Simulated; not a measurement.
# HBa2CdO6, r2SCAN: a self-consistent calculation at fixed positions

Program: an electronic-structure code (development build), plane waves with its own PAW datasets. The cell is a known structure type with other elements put in, then strained and with its atoms displaced. It was generated, and needn't be a real material.

## Input

Lengths are in Å, energies in eV and positions fractional. Keys for the starting density, mixing and convergence are left out.

```yaml
crystal:
  lattice:
    - [0.090755, 4.155261, 4.112341]
    - [4.035621, 0.095147, 4.107949]
    - [3.990191, 4.105438, 0.140578]
  atoms:
    - { symbol: H, position: [0.966335, 0.955109, 0.071318] }
    - { symbol: Ba, position: [0.28268, 0.21754, 0.210483] }
    - { symbol: Ba, position: [0.74066, 0.801111, 0.716603] }
    - { symbol: Cd, position: [0.482538, 0.523346, 0.513495] }
    - { symbol: O, position: [0.771423, 0.232804, 0.234388] }
    - { symbol: O, position: [0.231798, 0.770858, 0.197464] }
    - { symbol: O, position: [0.225946, 0.781739, 0.778634] }
    - { symbol: O, position: [0.813099, 0.189879, 0.769734] }
    - { symbol: O, position: [0.225048, 0.185661, 0.804897] }
    - { symbol: O, position: [0.751396, 0.784062, 0.271575] }
kpoints:
  mp_grid: { grid: [4, 4, 4], shift: [0.5, 0.0, 0.5] }
magnetization:
  spin_polarized: false
scf:
  occupations: { method: fermi_dirac, width: 0.0219 }
  lower_state_search: "off"
hamiltonian:
  pseudopotentials: { kind: paw }
  xc: r2scan
total_charge: 1
basis:
  ecutwfc: 500
```

## Result

- Free energy: -23623.6390 eV per cell, -2362.3639 eV per atom (its zero depends on the PAW datasets)
- Energy extrapolated to zero smearing: -23623.6250 eV per cell
- Valence electrons: 76
- k-points at the start of the run: 32
- Spin: not polarised

Electrons near each atom are the smooth valence density's integral over a sphere (radii in Å: H 0.66, Ba 1.40, Cd 1.40, O 0.95). The spheres may overlap, only waves up to 11 Å⁻¹ are summed, and the values aren't ionic charges.

| Atom | Electrons |
|---|---|
| H 1 | 0.37 |
| Ba 2 | 7.37 |
| Ba 3 | 7.38 |
| Cd 4 | 18.79 |
| O 5 | 5.38 |
| O 6 | 5.38 |
| O 7 | 5.39 |
| O 8 | 5.34 |
| O 9 | 5.33 |
| O 10 | 5.48 |

Long-wave Fourier components of the smooth valence density, as its integral over the cell times exp(-iG·r), in electrons:

| h k l | d, Å | Re | Im |
|---|---|---|---|
| 1 1 1 | 4.778 | -10.6 | 1.76 |
| 1 0 0 | 4.635 | -12.3 | -1.73 |
| 0 1 0 | 4.633 | -4.99 | 3.00 |
| 0 0 1 | 4.561 | -10.6 | 0.99 |
| 1 0 1 | 4.081 | 17.0 | -3.09 |
| 1 1 0 | 4.036 | 16.7 | -1.03 |
| 0 1 1 | 3.966 | 15.8 | -3.69 |
| 2 1 1 | 2.922 | 13.0 | -0.04 |
| 1 2 1 | 2.878 | 11.8 | -0.44 |
| 1 1 2 | 2.859 | 11.2 | -3.93 |
| 1 -1 0 | 2.829 | 11.5 | 4.51 |
| 0 1 -1 | 2.820 | 12.3 | -4.88 |
| 1 0 -1 | 2.782 | 10.6 | -3.91 |
| 2 1 2 | 2.491 | -13.0 | 0.41 |

This state isn't known to be the ground state.
